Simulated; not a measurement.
# Mn6O8, PBE: a self-consistent calculation at fixed positions

Program: an electronic-structure code (development build), plane waves with its own PAW datasets. The cell is a slab in vacuum. It was generated, and needn't be a real material.

## Input

Lengths are in Å, energies in eV and positions fractional. Keys for the starting density, mixing and convergence are left out.

```yaml
crystal:
  lattice:
    - [7.617767, 0.0, 0.0]
    - [3.054025, 6.980482, 0.0]
    - [0.0, 0.0, 13.914303]
  atoms:
    - { symbol: Mn, position: [0.331976, 0.355377, 0.372943] }
    - { symbol: Mn, position: [0.295227, 0.285318, 0.021473] }
    - { symbol: Mn, position: [0.821672, 0.794489, 0.200195] }
    - { symbol: Mn, position: [0.310711, 0.828481, 0.196063] }
    - { symbol: Mn, position: [0.036755, 0.008314, 0.411911] }
    - { symbol: Mn, position: [0.809428, 0.31947, 0.190432] }
    - { symbol: O, position: [0.684504, 0.674126, 0.309171] }
    - { symbol: O, position: [0.195078, 0.638075, 0.322545] }
    - { symbol: O, position: [0.458988, 0.481508, 0.074056] }
    - { symbol: O, position: [0.677375, 0.191151, 0.313368] }
    - { symbol: O, position: [0.951553, 0.925615, 0.084616] }
    - { symbol: O, position: [0.979023, 0.447556, 0.087639] }
    - { symbol: O, position: [0.182005, 0.151086, 0.340485] }
    - { symbol: O, position: [0.429949, 0.924637, 0.09209] }
kpoints:
  mp_grid: { grid: [3, 3, 1], shift: [0.5, 0.5, 0.0] }
magnetization:
  spin_polarized: false
scf:
  occupations: { method: fermi_dirac }
  lower_state_search: "off"
hamiltonian:
  pseudopotentials: { kind: paw }
  xc: pbe
basis:
  ecutwfc: 420
```

## Result

- Free energy: -27886.4546 eV per cell, -1991.8896 eV per atom (its zero depends on the PAW datasets)
- Energy extrapolated to zero smearing: -27885.2782 eV per cell
- Valence electrons: 138
- k-points at the start of the run: 5
- Spin: not polarised

Electrons near each atom are the smooth valence density's integral over a sphere (radii in Å: Mn 1.40, O 0.95). The spheres may overlap, only waves up to 11 Å⁻¹ are summed, and the values aren't ionic charges.

| Atom | Electrons |
|---|---|
| Mn 1 | 13.68 |
| Mn 2 | 13.51 |
| Mn 3 | 13.53 |
| Mn 4 | 13.65 |
| Mn 5 | 13.69 |
| Mn 6 | 13.46 |
| O 7 | 5.27 |
| O 8 | 5.34 |
| O 9 | 5.23 |
| O 10 | 5.30 |
| O 11 | 5.24 |
| O 12 | 5.29 |
| O 13 | 5.37 |
| O 14 | 5.33 |

Long-wave Fourier components of the smooth valence density, as its integral over the cell times exp(-iG·r), in electrons:

| h k l | d, Å | Re | Im |
|---|---|---|---|
| 0 0 1 | 13.914 | 17.0 | -95.0 |
| 0 1 0 | 6.981 | 4.66 | -9.61 |
| 1 0 0 | 6.979 | 8.47 | -17.2 |
| 0 0 2 | 6.957 | -15.9 | -5.73 |
| 1 1 0 | 6.376 | 5.03 | 2.69 |
| 0 1 1 | 6.239 | -4.83 | -2.20 |
| 0 1 -1 | 6.239 | -11.9 | 5.49 |
| 1 0 1 | 6.238 | -8.92 | -4.44 |
| 1 0 -1 | 6.238 | -7.44 | 8.89 |
| 1 1 1 | 5.796 | -17.4 | -11.9 |
| 1 1 -1 | 5.796 | -11.0 | 5.47 |
| 0 1 2 | 4.928 | 16.3 | -19.2 |
| 0 1 -2 | 4.928 | -17.2 | -23.6 |
| 1 0 2 | 4.927 | 17.1 | -21.7 |

This state isn't known to be the ground state.
